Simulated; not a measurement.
# Te2Cr4O8, PBE +U: a self-consistent calculation at fixed positions

Program: an electronic-structure code (development build), plane waves with its own PAW datasets. The cell is a known structure type with other elements put in, at an estimated volume. It was generated, and needn't be a real material.

## Input

Lengths are in Å, energies in eV and positions fractional. Keys for the starting density, mixing and convergence are left out.

```yaml
crystal:
  lattice:
    - [0.0, 4.57330711, 4.57330711]
    - [4.57330711, 0.0, 4.57330711]
    - [4.57330711, 4.57330711, 0.0]
  atoms:
    - { symbol: Te, position: [0.125, 0.125, 0.125] }
    - { symbol: Te, position: [0.875, 0.875, 0.875] }
    - { symbol: Cr, position: [0.5, 0.5, 0.5] }
    - { symbol: Cr, position: [0.0, 0.5, 0.5] }
    - { symbol: Cr, position: [0.5, 0.5, 0.0] }
    - { symbol: Cr, position: [0.5, 0.0, 0.5] }
    - { symbol: O, position: [0.2616, 0.2616, 0.2616] }
    - { symbol: O, position: [0.2848, 0.7384, 0.7384] }
    - { symbol: O, position: [0.2616, 0.2616, 0.7152] }
    - { symbol: O, position: [0.7384, 0.2848, 0.7384] }
    - { symbol: O, position: [0.7152, 0.2616, 0.2616] }
    - { symbol: O, position: [0.7384, 0.7384, 0.7384] }
    - { symbol: O, position: [0.2616, 0.7152, 0.2616] }
    - { symbol: O, position: [0.7384, 0.7384, 0.2848] }
kpoints:
  mp_grid: { grid: [4, 4, 4], shift: [0.0, 0.0, 0.0] }
magnetization:
  spin_polarized: true
scf:
  occupations: { method: fermi_dirac }
hamiltonian:
  pseudopotentials: { kind: paw }
  xc: pbe
  hubbard:
    projectors: atomic
    sites: [{ species: Cr, l: d, u: 2.18, j: 0.54 }]
basis:
  ecutwfc: 420
```

## Result

- Free energy: -32001.8693 eV per cell, -2285.8478 eV per atom (its zero depends on the PAW datasets)
- Energy extrapolated to zero smearing: -32001.7586 eV per cell
- Valence electrons: 136
- k-points at the start of the run: 36 (the crystal's symmetry wasn't imposed)
- Spin: collinear
- Total spin moment of the cell: about 15.2 μB

Electrons near each atom are the smooth valence density's integral over a sphere (radii in Å: Te 1.40, Cr 1.40, O 0.95). The spheres may overlap, only waves up to 11 Å⁻¹ are summed, and the values aren't ionic charges. The spin moments are the program's own, from other spheres that don't overlap.

| Atom | Electrons | Spin moment, μB |
|---|---|---|
| Te 1 | 13.97 | 0.12 |
| Te 2 | 13.97 | 0.12 |
| Cr 3 | 13.12 | 3.02 |
| Cr 4 | 13.12 | 3.02 |
| Cr 5 | 13.12 | 3.02 |
| Cr 6 | 13.12 | 3.02 |
| O 7 | 5.62 | -0.03 |
| O 8 | 5.62 | -0.03 |
| O 9 | 5.62 | -0.03 |
| O 10 | 5.62 | -0.03 |
| O 11 | 5.62 | -0.03 |
| O 12 | 5.62 | -0.03 |
| O 13 | 5.62 | -0.03 |
| O 14 | 5.62 | -0.03 |

Long-wave Fourier components of the smooth valence density, as its integral over the cell times exp(-iG·r), in electrons:

| h k l | d, Å | Re | Im |
|---|---|---|---|
| 0 0 1 | 5.281 | -10.4 | 0.00 |
| 0 1 0 | 5.281 | -10.4 | 0.00 |
| 1 0 0 | 5.281 | -10.4 | 0.00 |
| 1 1 1 | 5.281 | 10.4 | 0.00 |
| 0 1 -1 | 3.234 | 20.3 | 0.00 |
| 1 0 -1 | 3.234 | 20.3 | 0.00 |
| 1 1 2 | 3.234 | -20.3 | 0.00 |
| 1 2 1 | 3.234 | -20.3 | 0.00 |
| 1 -1 0 | 3.234 | 20.3 | 0.00 |
| 2 1 1 | 3.234 | -20.3 | 0.00 |
| 0 1 2 | 2.758 | -28.5 | 0.00 |
| 0 2 1 | 2.758 | -28.5 | 0.00 |
| 1 0 2 | 2.758 | -28.5 | 0.00 |
| 1 1 -1 | 2.758 | 28.5 | 0.00 |

This state isn't known to be the ground state.
